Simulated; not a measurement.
# CdFeSb, PBE: a self-consistent calculation at fixed positions

Program: an electronic-structure code (development build), plane waves with its own PAW datasets. The cell is a known structure type with other elements put in, then strained and with its atoms displaced. It was generated, and needn't be a real material.

## Input

Lengths are in Å, energies in eV and positions fractional. Keys for the starting density, mixing and convergence are left out.

```yaml
crystal:
  lattice:
    - [-0.003845, 2.889878, 2.88456]
    - [2.884427, -0.002533, 2.883248]
    - [2.883575, 2.887714, -0.001681]
  atoms:
    - { symbol: Cd, position: [0.749235, 0.782664, 0.724396] }
    - { symbol: Fe, position: [0.288333, 0.226437, 0.246604] }
    - { symbol: Sb, position: [0.016714, 0.029542, 0.991481] }
kpoints:
  mp_grid: { grid: [5, 5, 5], shift: [0.5, 0.0, 0.5] }
magnetization:
  spin_polarized: false
scf:
  occupations: { method: fermi_dirac }
  lower_state_search: "off"
hamiltonian:
  pseudopotentials: { kind: paw }
  xc: pbe
basis:
  ecutwfc: 420
```

## Result

- Free energy: -19215.5419 eV per cell, -6405.1806 eV per atom (its zero depends on the PAW datasets)
- Energy extrapolated to zero smearing: -19215.4946 eV per cell
- Valence electrons: 51
- k-points at the start of the run: 63
- Spin: not polarised

Electrons near each atom are the smooth valence density's integral over a sphere (radii in Å: Cd 1.40, Fe 1.40, Sb 1.40). The spheres may overlap, only waves up to 11 Å⁻¹ are summed, and the values aren't ionic charges.

| Atom | Electrons |
|---|---|
| Cd 1 | 19.38 |
| Fe 2 | 16.10 |
| Sb 3 | 13.87 |

Long-wave Fourier components of the smooth valence density, as its integral over the cell times exp(-iG·r), in electrons:

| h k l | d, Å | Re | Im |
|---|---|---|---|
| 1 0 0 | 3.336 | 6.59 | 1.48 |
| 0 1 0 | 3.334 | 14.2 | 0.18 |
| 0 0 1 | 3.333 | 7.58 | 2.46 |
| 1 1 1 | 3.330 | 9.65 | -4.42 |
| 1 0 1 | 2.890 | -15.3 | -0.14 |
| 0 1 1 | 2.886 | -15.6 | -2.48 |
| 1 1 0 | 2.885 | -15.8 | 1.16 |
| 1 -1 0 | 2.044 | 23.2 | -0.82 |
| 0 1 -1 | 2.042 | 23.2 | -3.71 |
| 2 1 1 | 2.042 | 23.2 | -4.97 |
| 1 0 -1 | 2.041 | 23.5 | -4.64 |
| 1 1 2 | 2.041 | 23.8 | -0.38 |
| 1 2 1 | 2.039 | 23.2 | -4.08 |
| 2 0 1 | 1.743 | 9.29 | -1.74 |

This state isn't known to be the ground state.
